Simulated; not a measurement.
# Pb2Tm2Zn2Te5S, PBE: a self-consistent calculation at fixed positions

Program: an electronic-structure code (development build), plane waves with its own PAW datasets. The cell is a crystal's, with a point defect. It was generated, and needn't be a real material.

## Input

Lengths are in Å, energies in eV and positions fractional. Keys for the starting density, mixing and convergence are left out.

```yaml
crystal:
  lattice:
    - [4.201591, -0.00209, -0.008035]
    - [2.104814, -8.044328, -0.005834]
    - [0.021284, -0.002504, -11.021288]
  atoms:
    - { symbol: Pb, position: [0.705838, 0.524173, 0.752804] }
    - { symbol: Pb, position: [0.24385, 0.474577, 0.23813] }
    - { symbol: Tm, position: [0.002947, 0.005164, 0.989472] }
    - { symbol: Tm, position: [0.020455, 0.005727, 0.502667] }
    - { symbol: Zn, position: [0.449415, 0.074413, 0.750612] }
    - { symbol: Zn, position: [0.544089, 0.92486, 0.259532] }
    - { symbol: Te, position: [0.36488, 0.244534, 0.949676] }
    - { symbol: Te, position: [0.636053, 0.743762, 0.421801] }
    - { symbol: Te, position: [0.616677, 0.764007, 0.050632] }
    - { symbol: Te, position: [0.366609, 0.208264, 0.557865] }
    - { symbol: S, position: [0.959388, 0.899599, 0.729686] }
    - { symbol: Te, position: [0.908243, 0.137793, 0.247479] }
kpoints:
  mp_grid: { grid: [5, 3, 2], shift: [0.0, 0.0, 0.0] }
magnetization:
  spin_polarized: false
scf:
  occupations: { method: fermi_dirac }
  lower_state_search: "off"
hamiltonian:
  pseudopotentials: { kind: paw }
  xc: pbe
total_charge: 1
basis:
  ecutwfc: 420
```

## Result

- Free energy: -92089.8654 eV per cell, -7674.1555 eV per atom (its zero depends on the PAW datasets)
- Energy extrapolated to zero smearing: -92089.4557 eV per cell
- Valence electrons: 183
- k-points at the start of the run: 16
- Spin: not polarised

Electrons near each atom are the smooth valence density's integral over a sphere (radii in Å: Pb 1.40, Tm 1.40, Zn 1.40, Te 1.40, S 1.32). The spheres may overlap, only waves up to 11 Å⁻¹ are summed, and the values aren't ionic charges.

| Atom | Electrons |
|---|---|
| Pb 1 | 11.65 |
| Pb 2 | 11.70 |
| Tm 3 | 20.92 |
| Tm 4 | 21.02 |
| Zn 5 | 11.44 |
| Zn 6 | 11.47 |
| Te 7 | 14.19 |
| Te 8 | 14.22 |
| Te 9 | 14.15 |
| Te 10 | 14.36 |
| S 11 | 5.29 |
| Te 12 | 14.20 |

Long-wave Fourier components of the smooth valence density, as its integral over the cell times exp(-iG·r), in electrons:

| h k l | d, Å | Re | Im |
|---|---|---|---|
| 0 0 1 | 11.021 | 1.31 | -9.57 |
| 0 1 0 | 8.043 | 57.2 | -9.06 |
| 0 1 1 | 6.498 | 9.49 | -2.56 |
| 0 1 -1 | 6.496 | -16.2 | 1.33 |
| 0 0 2 | 5.511 | 17.9 | 2.60 |
| 0 1 2 | 4.547 | 27.7 | 3.62 |
| 0 1 -2 | 4.545 | 35.8 | 3.56 |
| 1 1 0 | 4.066 | -6.45 | -7.98 |
| 1 0 0 | 4.064 | -2.72 | 3.12 |
| 0 2 0 | 4.022 | 19.8 | -15.6 |
| 1 1 1 | 3.820 | -0.51 | -0.31 |
| 1 0 1 | 3.818 | 3.91 | -5.32 |
| 1 1 -1 | 3.810 | 2.48 | 7.80 |
| 1 0 -1 | 3.809 | -6.26 | 6.76 |

This state isn't known to be the ground state.
